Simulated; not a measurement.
# Mo2Ag2Br8, PBE: a self-consistent calculation at fixed positions

Program: an electronic-structure code (development build), plane waves with its own PAW datasets. The cell is a known structure type with other elements put in, at an estimated volume. It was generated, and needn't be a real material.

## Input

Lengths are in Å, energies in eV and positions fractional. Keys for the starting density, mixing and convergence are left out.

```yaml
crystal:
  lattice:
    - [6.451418, 0.0, 0.0]
    - [0.0, 7.879574, 0.0]
    - [-0.0365, 0.0, 6.723221]
  atoms:
    - { symbol: Mo, position: [0.0, 0.8119, 0.25] }
    - { symbol: Mo, position: [0.0, 0.1881, 0.75] }
    - { symbol: Ag, position: [0.5, 0.69182, 0.75] }
    - { symbol: Ag, position: [0.5, 0.30818, 0.25] }
    - { symbol: Br, position: [0.2538, 0.6236, 0.4014] }
    - { symbol: Br, position: [0.7462, 0.6236, 0.0986] }
    - { symbol: Br, position: [0.7462, 0.3764, 0.5986] }
    - { symbol: Br, position: [0.2538, 0.3764, 0.9014] }
    - { symbol: Br, position: [0.7835, 0.895, 0.5603] }
    - { symbol: Br, position: [0.2165, 0.895, 0.9397] }
    - { symbol: Br, position: [0.2165, 0.105, 0.4397] }
    - { symbol: Br, position: [0.7835, 0.105, 0.0603] }
kpoints:
  mp_grid: { grid: [3, 3, 3], shift: [0.5, 0.0, 0.5] }
magnetization:
  spin_polarized: false
scf:
  occupations: { method: fermi_dirac, width: 0.0121 }
  lower_state_search: "off"
hamiltonian:
  pseudopotentials: { kind: paw }
  xc: pbe
basis:
  ecutwfc: 420
```

## Result

- Free energy: -47360.8727 eV per cell, -3946.7394 eV per atom (its zero depends on the PAW datasets)
- Energy extrapolated to zero smearing: -47360.8680 eV per cell
- Valence electrons: 122
- k-points at the start of the run: 10
- Spin: not polarised

Electrons near each atom are the smooth valence density's integral over a sphere (radii in Å: Mo 1.40, Ag 1.40, Br 1.40). The spheres may overlap, only waves up to 11 Å⁻¹ are summed, and the values aren't ionic charges.

| Atom | Electrons |
|---|---|
| Mo 1 | 12.47 |
| Mo 2 | 12.47 |
| Ag 3 | 17.86 |
| Ag 4 | 17.86 |
| Br 5 | 6.11 |
| Br 6 | 6.11 |
| Br 7 | 6.11 |
| Br 8 | 6.11 |
| Br 9 | 6.08 |
| Br 10 | 6.08 |
| Br 11 | 6.08 |
| Br 12 | 6.08 |

Long-wave Fourier components of the smooth valence density, as its integral over the cell times exp(-iG·r), in electrons:

| h k l | d, Å | Re | Im |
|---|---|---|---|
| 0 1 0 | 7.880 | -1.27 | 0.00 |
| 1 0 0 | 6.451 | -6.01 | 0.00 |
| 0 1 1 | 5.114 | -6.21 | 0.00 |
| 0 1 -1 | 5.114 | 6.21 | 0.00 |
| 1 1 0 | 4.992 | 23.3 | 0.00 |
| 1 -1 0 | 4.992 | 23.3 | 0.00 |
| 1 1 -1 | 4.016 | -44.9 | 0.00 |
| 1 -1 -1 | 4.016 | 44.9 | 0.00 |
| 1 1 1 | 4.000 | 44.3 | 0.00 |
| 1 -1 1 | 4.000 | -44.3 | 0.00 |
| 0 2 0 | 3.940 | -31.4 | 0.00 |
| 0 2 1 | 3.399 | 17.2 | 0.00 |
| 0 2 -1 | 3.399 | -17.2 | 0.00 |
| 1 2 0 | 3.362 | 8.86 | 0.00 |

This state isn't known to be the ground state.
